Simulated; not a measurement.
# Zr2Ag8Ge2, r2SCAN: a self-consistent calculation at fixed positions

Program: an electronic-structure code (development build), plane waves with its own PAW datasets. The cell is a known structure type with other elements put in, at an estimated volume. It was generated, and needn't be a real material.

## Input

Lengths are in Å, energies in eV and positions fractional. Keys for the starting density, mixing and convergence are left out.

```yaml
crystal:
  lattice:
    - [0.0, 5.896727, 0.0]
    - [5.896727, 0.0, 0.0]
    - [2.948364, 2.948364, -6.392362]
  atoms:
    - { symbol: Zr, position: [0.5, 0.5, 0.0] }
    - { symbol: Zr, position: [0.25, 0.75, 0.5] }
    - { symbol: Ag, position: [0.2548, 0.3486, 0.8356] }
    - { symbol: Ag, position: [0.0986, 0.1596, 0.3356] }
    - { symbol: Ag, position: [0.9096, 0.8158, 0.8356] }
    - { symbol: Ag, position: [0.5658, 0.5048, 0.3356] }
    - { symbol: Ag, position: [0.4952, 0.9014, 0.6644] }
    - { symbol: Ag, position: [0.6514, 0.0904, 0.1644] }
    - { symbol: Ag, position: [0.8404, 0.4342, 0.6644] }
    - { symbol: Ag, position: [0.1842, 0.7452, 0.1644] }
    - { symbol: Ge, position: [0.0, 0.0, 0.0] }
    - { symbol: Ge, position: [0.75, 0.25, 0.5] }
kpoints:
  mp_grid: { grid: [4, 4, 3], shift: [0.0, 0.0, 0.5] }
magnetization:
  spin_polarized: false
scf:
  occupations: { method: cold, width: 0.0118 }
  lower_state_search: "off"
hamiltonian:
  pseudopotentials: { kind: paw }
  xc: r2scan
basis:
  ecutwfc: 500
```

## Result

- Free energy: -77812.9290 eV per cell, -6484.4108 eV per atom (its zero depends on the PAW datasets)
- Energy extrapolated to zero smearing: -77812.9288 eV per cell
- Valence electrons: 204
- k-points at the start of the run: 26
- Spin: not polarised

Electrons near each atom are the smooth valence density's integral over a sphere (radii in Å: Zr 1.40, Ag 1.40, Ge 1.40). The spheres may overlap, only waves up to 11 Å⁻¹ are summed, and the values aren't ionic charges.

| Atom | Electrons |
|---|---|
| Zr 1 | 10.31 |
| Zr 2 | 10.31 |
| Ag 3 | 18.45 |
| Ag 4 | 18.45 |
| Ag 5 | 18.44 |
| Ag 6 | 18.45 |
| Ag 7 | 18.45 |
| Ag 8 | 18.45 |
| Ag 9 | 18.44 |
| Ag 10 | 18.45 |
| Ge 11 | 14.38 |
| Ge 12 | 14.38 |

Long-wave Fourier components of the smooth valence density, as its integral over the cell times exp(-iG·r), in electrons:

| h k l | d, Å | Re | Im |
|---|---|---|---|
| 0 1 0 | 5.355 | 4.09 | -4.09 |
| 0 1 1 | 5.355 | 4.10 | 4.10 |
| 1 0 0 | 5.355 | 4.09 | 4.09 |
| 1 0 1 | 5.355 | 4.09 | -4.09 |
| 1 1 0 | 3.492 | 32.0 | 0.00 |
| 1 -1 1 | 3.492 | 31.9 | 0.00 |
| 1 -1 -1 | 3.492 | 31.9 | 0.00 |
| 1 1 2 | 3.492 | 31.9 | 0.00 |
| 0 1 -1 | 3.454 | 19.7 | 19.7 |
| 1 0 -1 | 3.454 | 19.7 | -19.7 |
| 0 1 2 | 3.454 | 19.7 | -19.7 |
| 1 0 2 | 3.454 | 19.7 | 19.7 |
| 0 0 2 | 3.196 | -17.4 | 0.00 |
| 0 2 1 | 2.948 | -45.9 | 0.00 |

This state isn't known to be the ground state.
